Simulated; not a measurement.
# Ba2K2S2, a composed functional: a self-consistent calculation at fixed positions

Program: an electronic-structure code (development build), plane waves with its own PAW datasets. The cell is a known structure type with other elements put in, at an estimated volume. It was generated, and needn't be a real material.

## Input

Lengths are in Å, energies in eV and positions fractional. Keys for the starting density, mixing and convergence are left out.

```yaml
crystal:
  lattice:
    - [4.944041, 0.0, 0.0]
    - [0.0, 4.944041, 0.0]
    - [0.0, 0.0, 7.92557]
  atoms:
    - { symbol: Ba, position: [0.75, 0.25, 0.0] }
    - { symbol: Ba, position: [0.25, 0.75, 0.0] }
    - { symbol: K, position: [0.25, 0.25, 0.6453] }
    - { symbol: K, position: [0.75, 0.75, 0.3547] }
    - { symbol: S, position: [0.25, 0.25, 0.1996] }
    - { symbol: S, position: [0.75, 0.75, 0.8004] }
kpoints:
  mp_grid: { grid: [4, 4, 3], shift: [0.5, 0.5, 0.5] }
magnetization:
  spin_polarized: false
scf:
  occupations: { method: fermi_dirac }
  lower_state_search: "off"
hamiltonian:
  pseudopotentials: { kind: paw }
  xc:
    exchange: { pbe: { weight: 1.0, kappa: 0.892, mu: 0.1968 } }
    correlation: pbe
basis:
  ecutwfc: 420
```

## Result

- Free energy: -16723.7603 eV per cell, -2787.2934 eV per atom (its zero depends on the PAW datasets)
- Energy extrapolated to zero smearing: -16723.6868 eV per cell
- Valence electrons: 50
- k-points at the start of the run: 6
- Spin: not polarised

Electrons near each atom are the smooth valence density's integral over a sphere (radii in Å: Ba 1.40, K 1.40, S 1.32). The spheres may overlap, only waves up to 11 Å⁻¹ are summed, and the values aren't ionic charges.

| Atom | Electrons |
|---|---|
| Ba 1 | 7.57 |
| Ba 2 | 7.57 |
| K 3 | 7.83 |
| K 4 | 7.83 |
| S 5 | 5.36 |
| S 6 | 5.36 |

Long-wave Fourier components of the smooth valence density, as its integral over the cell times exp(-iG·r), in electrons:

| h k l | d, Å | Re | Im |
|---|---|---|---|
| 0 0 1 | 7.926 | 10.4 | 0.00 |
| 0 1 1 | 4.195 | 2.19 | 0.00 |
| 0 1 -1 | 4.195 | -2.19 | 0.00 |
| 1 0 1 | 4.195 | 2.19 | 0.00 |
| 1 0 -1 | 4.195 | -2.19 | 0.00 |
| 0 0 2 | 3.963 | 1.04 | 0.00 |
| 1 1 0 | 3.496 | -9.44 | 0.00 |
| 1 -1 0 | 3.496 | 9.44 | 0.00 |
| 1 1 1 | 3.199 | 12.3 | 0.00 |
| 1 1 -1 | 3.199 | 12.3 | 0.00 |
| 1 -1 1 | 3.199 | -12.3 | 0.00 |
| 1 -1 -1 | 3.199 | -12.3 | 0.00 |
| 0 1 2 | 3.092 | -13.3 | 0.00 |
| 0 1 -2 | 3.092 | 13.3 | 0.00 |

This state isn't known to be the ground state.
